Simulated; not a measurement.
# AsNb4Se8, PBE: a self-consistent calculation at fixed positions

Program: an electronic-structure code (development build), plane waves with its own PAW datasets. The cell is a known structure type with other elements put in, at an estimated volume. It was generated, and needn't be a real material.

## Input

Lengths are in Å, energies in eV and positions fractional. Keys for the starting density, mixing and convergence are left out.

```yaml
crystal:
  lattice:
    - [0.0, 5.299119, 5.299119]
    - [5.299119, 0.0, 5.299119]
    - [5.299119, 5.299119, 0.0]
  atoms:
    - { symbol: As, position: [0.0, 0.0, 0.0] }
    - { symbol: Nb, position: [0.60537, 0.60537, 0.60537] }
    - { symbol: Nb, position: [0.18389, 0.60537, 0.60537] }
    - { symbol: Nb, position: [0.60537, 0.60537, 0.18389] }
    - { symbol: Nb, position: [0.60537, 0.18389, 0.60537] }
    - { symbol: Se, position: [0.3666, 0.3666, 0.3666] }
    - { symbol: Se, position: [0.9002, 0.3666, 0.3666] }
    - { symbol: Se, position: [0.3666, 0.3666, 0.9002] }
    - { symbol: Se, position: [0.3666, 0.9002, 0.3666] }
    - { symbol: Se, position: [0.8675, 0.8675, 0.8675] }
    - { symbol: Se, position: [0.3975, 0.8675, 0.8675] }
    - { symbol: Se, position: [0.8675, 0.8675, 0.3975] }
    - { symbol: Se, position: [0.8675, 0.3975, 0.8675] }
kpoints:
  mp_grid: { grid: [3, 3, 3], shift: [0.0, 0.0, 0.0] }
magnetization:
  spin_polarized: false
scf:
  occupations: { method: fermi_dirac }
  lower_state_search: "off"
hamiltonian:
  pseudopotentials: { kind: paw }
  xc: pbe
basis:
  ecutwfc: 420
```

## Result

- Free energy: -66826.5217 eV per cell, -5140.5017 eV per atom (its zero depends on the PAW datasets)
- Energy extrapolated to zero smearing: -66826.3852 eV per cell
- Valence electrons: 195
- k-points at the start of the run: 4
- Spin: not polarised

Electrons near each atom are the smooth valence density's integral over a sphere (radii in Å: As 1.40, Nb 1.40, Se 1.40). The spheres may overlap, only waves up to 11 Å⁻¹ are summed, and the values aren't ionic charges.

| Atom | Electrons |
|---|---|
| As 1 | 14.09 |
| Nb 2 | 11.28 |
| Nb 3 | 11.28 |
| Nb 4 | 11.28 |
| Nb 5 | 11.28 |
| Se 6 | 15.18 |
| Se 7 | 15.18 |
| Se 8 | 15.18 |
| Se 9 | 15.18 |
| Se 10 | 15.10 |
| Se 11 | 15.10 |
| Se 12 | 15.10 |
| Se 13 | 15.10 |

Long-wave Fourier components of the smooth valence density, as its integral over the cell times exp(-iG·r), in electrons:

| h k l | d, Å | Re | Im |
|---|---|---|---|
| 0 0 1 | 6.119 | -7.77 | 9.63 |
| 0 1 0 | 6.119 | -7.77 | 9.63 |
| 1 0 0 | 6.119 | -7.77 | 9.63 |
| 1 1 1 | 6.119 | -7.77 | -9.63 |
| 0 1 1 | 5.299 | 11.8 | 0.00 |
| 1 0 1 | 5.299 | 11.8 | 0.00 |
| 1 1 0 | 5.299 | 11.8 | 0.00 |
| 0 1 -1 | 3.747 | 14.2 | 0.00 |
| 1 0 -1 | 3.747 | 14.2 | 0.00 |
| 1 1 2 | 3.747 | 14.2 | 0.00 |
| 1 2 1 | 3.747 | 14.2 | 0.00 |
| 1 -1 0 | 3.747 | 14.2 | 0.00 |
| 2 1 1 | 3.747 | 14.2 | 0.00 |
| 0 1 2 | 3.196 | 17.5 | 10.1 |

This state isn't known to be the ground state.
